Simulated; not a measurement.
# Ga2Au2Li4Na2Be2As2, a composed functional: a self-consistent calculation at fixed positions

Program: an electronic-structure code (development build), plane waves with its own PAW datasets. The cell is a stack of two films. It was generated, and needn't be a real material.

## Input

Lengths are in Å, energies in eV and positions fractional. Keys for the starting density, mixing and convergence are left out.

```yaml
crystal:
  lattice:
    - [4.075059, 0.021397, 0.00509]
    - [-2.056059, -3.521644, -0.111223]
    - [0.020929, 0.515971, 16.130047]
  atoms:
    - { symbol: Ga, position: [0.073932, 0.616435, 0.098939] }
    - { symbol: Ga, position: [0.697608, 0.977727, 0.333248] }
    - { symbol: Au, position: [0.417356, 0.311877, 0.024888] }
    - { symbol: Au, position: [0.045803, 0.564175, 0.267908] }
    - { symbol: Li, position: [0.394378, 0.300165, 0.213057] }
    - { symbol: Li, position: [0.130816, 0.615238, 0.456962] }
    - { symbol: Li, position: [0.745208, 0.957919, 0.148887] }
    - { symbol: Li, position: [0.341769, 0.213533, 0.401372] }
    - { symbol: Na, position: [0.040522, 0.333943, 0.674301] }
    - { symbol: Na, position: [0.077129, 0.324133, 0.91194] }
    - { symbol: Be, position: [0.679727, 0.693079, 0.565645] }
    - { symbol: Be, position: [0.346571, 0.961566, 0.791309] }
    - { symbol: As, position: [0.624004, 0.624823, 0.790396] }
    - { symbol: As, position: [0.348005, 0.989151, 0.56029] }
kpoints:
  mp_grid: { grid: [5, 5, 2], shift: [0.5, 0.0, 0.5] }
magnetization:
  spin_polarized: false
scf:
  occupations: { method: fermi_dirac, width: 0.0177 }
  lower_state_search: "off"
hamiltonian:
  pseudopotentials: { kind: paw }
  xc: { exchange: r2scan, correlation: pbe }
basis:
  ecutwfc: 500
```

## Result

- Free energy: -47617.4246 eV per cell, -3401.2446 eV per atom (its zero depends on the PAW datasets)
- Energy extrapolated to zero smearing: -47617.4233 eV per cell
- Valence electrons: 128
- k-points at the start of the run: 25
- Spin: not polarised

Electrons near each atom are the smooth valence density's integral over a sphere (radii in Å: Ga 1.40, Au 1.40, Li 1.40, Na 1.40, Be 1.31, As 1.40). The spheres may overlap, only waves up to 11 Å⁻¹ are summed, and the values aren't ionic charges.

| Atom | Electrons |
|---|---|
| Ga 1 | 12.13 |
| Ga 2 | 12.25 |
| Au 3 | 17.94 |
| Au 4 | 18.08 |
| Li 5 | 3.19 |
| Li 6 | 3.15 |
| Li 7 | 2.97 |
| Li 8 | 2.86 |
| Na 9 | 8.39 |
| Na 10 | 8.58 |
| Be 11 | 1.72 |
| Be 12 | 1.72 |
| As 13 | 14.24 |
| As 14 | 14.33 |

Long-wave Fourier components of the smooth valence density, as its integral over the cell times exp(-iG·r), in electrons:

| h k l | d, Å | Re | Im |
|---|---|---|---|
| 0 0 1 | 16.106 | 9.78 | -12.8 |
| 0 0 2 | 8.053 | -6.16 | -4.85 |
| 0 0 3 | 5.369 | 14.4 | 3.50 |
| 0 0 4 | 4.027 | 10.6 | -34.6 |
| 1 -1 0 | 3.539 | -9.98 | 1.83 |
| 1 0 0 | 3.507 | 3.37 | -14.0 |
| 0 1 0 | 3.506 | -17.5 | -3.98 |
| 1 -1 1 | 3.481 | 13.6 | 20.5 |
| 0 1 -1 | 3.471 | -31.7 | -9.74 |
| 1 0 -1 | 3.448 | 2.30 | 9.54 |
| 1 -1 -1 | 3.433 | 18.3 | -24.5 |
| 1 0 1 | 3.406 | 0.78 | -15.1 |
| 0 1 1 | 3.381 | -18.6 | -9.55 |
| 0 1 -2 | 3.291 | 14.4 | -19.0 |

This state isn't known to be the ground state.
